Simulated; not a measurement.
# Zn2As2Lu, PBE: a self-consistent calculation at fixed positions

Program: an electronic-structure code (development build), plane waves with its own PAW datasets. The cell is a known structure type with other elements put in, then strained and with its atoms displaced. It was generated, and needn't be a real material.

## Input

Lengths are in Å, energies in eV and positions fractional. Keys for the starting density, mixing and convergence are left out.

```yaml
crystal:
  lattice:
    - [2.063285, 3.682279, -0.058717]
    - [-2.141537, 3.727458, -0.011054]
    - [-0.079664, -0.067327, 7.051266]
  atoms:
    - { symbol: Zn, position: [0.314473, 0.347004, 0.621439] }
    - { symbol: Zn, position: [0.719186, 0.635057, 0.39146] }
    - { symbol: As, position: [0.343344, 0.350225, 0.244444] }
    - { symbol: As, position: [0.674909, 0.672097, 0.730661] }
    - { symbol: Lu, position: [0.99546, 0.003039, 0.98266] }
kpoints:
  mp_grid: { grid: [5, 5, 3], shift: [0.5, 0.0, 0.0] }
magnetization:
  spin_polarized: false
scf:
  occupations: { method: fermi_dirac }
  lower_state_search: "off"
hamiltonian:
  pseudopotentials: { kind: paw }
  xc: pbe
basis:
  ecutwfc: 420
```

## Result

- Free energy: -31084.7743 eV per cell, -6216.9549 eV per atom (its zero depends on the PAW datasets)
- Energy extrapolated to zero smearing: -31084.7347 eV per cell
- Valence electrons: 79
- k-points at the start of the run: 38
- Spin: not polarised

Electrons near each atom are the smooth valence density's integral over a sphere (radii in Å: Zn 1.40, As 1.40, Lu 1.40). The spheres may overlap, only waves up to 11 Å⁻¹ are summed, and the values aren't ionic charges.

| Atom | Electrons |
|---|---|
| Zn 1 | 11.29 |
| Zn 2 | 11.30 |
| As 3 | 14.12 |
| As 4 | 14.25 |
| Lu 5 | 22.72 |

Long-wave Fourier components of the smooth valence density, as its integral over the cell times exp(-iG·r), in electrons:

| h k l | d, Å | Re | Im |
|---|---|---|---|
| 0 0 1 | 7.049 | 4.96 | 3.05 |
| 1 1 0 | 3.704 | -2.01 | 2.08 |
| 0 1 0 | 3.690 | -4.50 | -0.16 |
| 1 0 0 | 3.622 | 2.07 | 1.76 |
| 0 0 2 | 3.525 | -1.44 | 0.39 |
| 1 1 -1 | 3.305 | 17.0 | 1.86 |
| 0 1 1 | 3.284 | 17.7 | 1.75 |
| 1 0 -1 | 3.261 | 29.3 | -3.51 |
| 0 1 -1 | 3.255 | 35.0 | -5.10 |
| 1 1 1 | 3.253 | 34.9 | 1.37 |
| 1 0 1 | 3.184 | 14.5 | -0.11 |
| 1 1 -2 | 2.578 | 10.9 | -6.39 |
| 1 0 -2 | 2.564 | 36.6 | -4.91 |
| 0 1 2 | 2.562 | 12.8 | 4.32 |

This state isn't known to be the ground state.
